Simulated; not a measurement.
# F6AuO2, a composed functional: a self-consistent calculation at fixed positions

Program: an electronic-structure code (development build), plane waves with its own PAW datasets. The cell is strained, with displaced atoms. It was generated, and needn't be a real material.

## Input

Lengths are in Å, energies in eV and positions fractional. Keys for the starting density, mixing and convergence are left out.

```yaml
crystal:
  lattice:
    - [4.929503, -0.000802, -0.001166]
    - [-1.036936, 4.848581, 4.0e-06]
    - [-0.061266, -1.018, 4.897707]
  atoms:
    - { symbol: F, position: [0.094438, 0.756327, 0.702379] }
    - { symbol: F, position: [0.898281, 0.238351, 0.319452] }
    - { symbol: F, position: [0.296141, 0.904103, 0.190106] }
    - { symbol: F, position: [0.68614, 0.023962, 0.789412] }
    - { symbol: Au, position: [0.005661, 0.993037, 0.996547] }
    - { symbol: O, position: [0.527644, 0.433266, 0.563538] }
    - { symbol: O, position: [0.489053, 0.591588, 0.466165] }
    - { symbol: F, position: [0.245668, 0.327198, 0.923688] }
    - { symbol: F, position: [0.795872, 0.677889, 0.101742] }
kpoints:
  mp_grid: { grid: [4, 4, 4], shift: [0.0, 0.0, 0.0] }
magnetization:
  spin_polarized: false
scf:
  occupations: { method: tetrahedron }
  lower_state_search: "off"
hamiltonian:
  pseudopotentials: { kind: paw }
  xc: { exchange: r2scan, correlation: pbesol }
basis:
  ecutwfc: 500
```

## Result

- Free energy: -19167.2547 eV per cell, -2129.6950 eV per atom (its zero depends on the PAW datasets)
- Valence electrons: 73
- k-points at the start of the run: 36
- Spin: not polarised

Electrons near each atom are the smooth valence density's integral over a sphere (radii in Å: F 0.96, Au 1.40, O 0.95). The spheres may overlap, only waves up to 11 Å⁻¹ are summed, and the values aren't ionic charges.

| Atom | Electrons |
|---|---|
| F 1 | 6.77 |
| F 2 | 6.68 |
| F 3 | 6.71 |
| F 4 | 6.70 |
| Au 5 | 18.85 |
| O 6 | 6.36 |
| O 7 | 6.36 |
| F 8 | 6.69 |
| F 9 | 6.73 |

Long-wave Fourier components of the smooth valence density, as its integral over the cell times exp(-iG·r), in electrons:

| h k l | d, Å | Re | Im |
|---|---|---|---|
| 0 0 1 | 4.898 | 15.7 | 0.89 |
| 1 0 0 | 4.813 | 13.2 | -0.26 |
| 0 1 0 | 4.747 | 12.7 | 4.05 |
| 0 1 -1 | 3.819 | 19.5 | 0.56 |
| 1 -1 0 | 3.817 | 16.2 | -0.64 |
| 1 0 -1 | 3.533 | 16.5 | -1.10 |
| 1 0 1 | 3.341 | 18.7 | -4.43 |
| 1 -1 1 | 3.201 | 11.7 | -0.73 |
| 0 1 1 | 3.107 | 16.8 | 1.83 |
| 1 1 0 | 3.065 | 15.8 | 1.03 |
| 1 -1 -1 | 2.850 | 12.6 | -4.12 |
| 1 1 -1 | 2.818 | 13.0 | 3.28 |
| 0 0 2 | 2.449 | 4.31 | -1.34 |
| 1 1 1 | 2.422 | -23.9 | 1.10 |

This state isn't known to be the ground state.
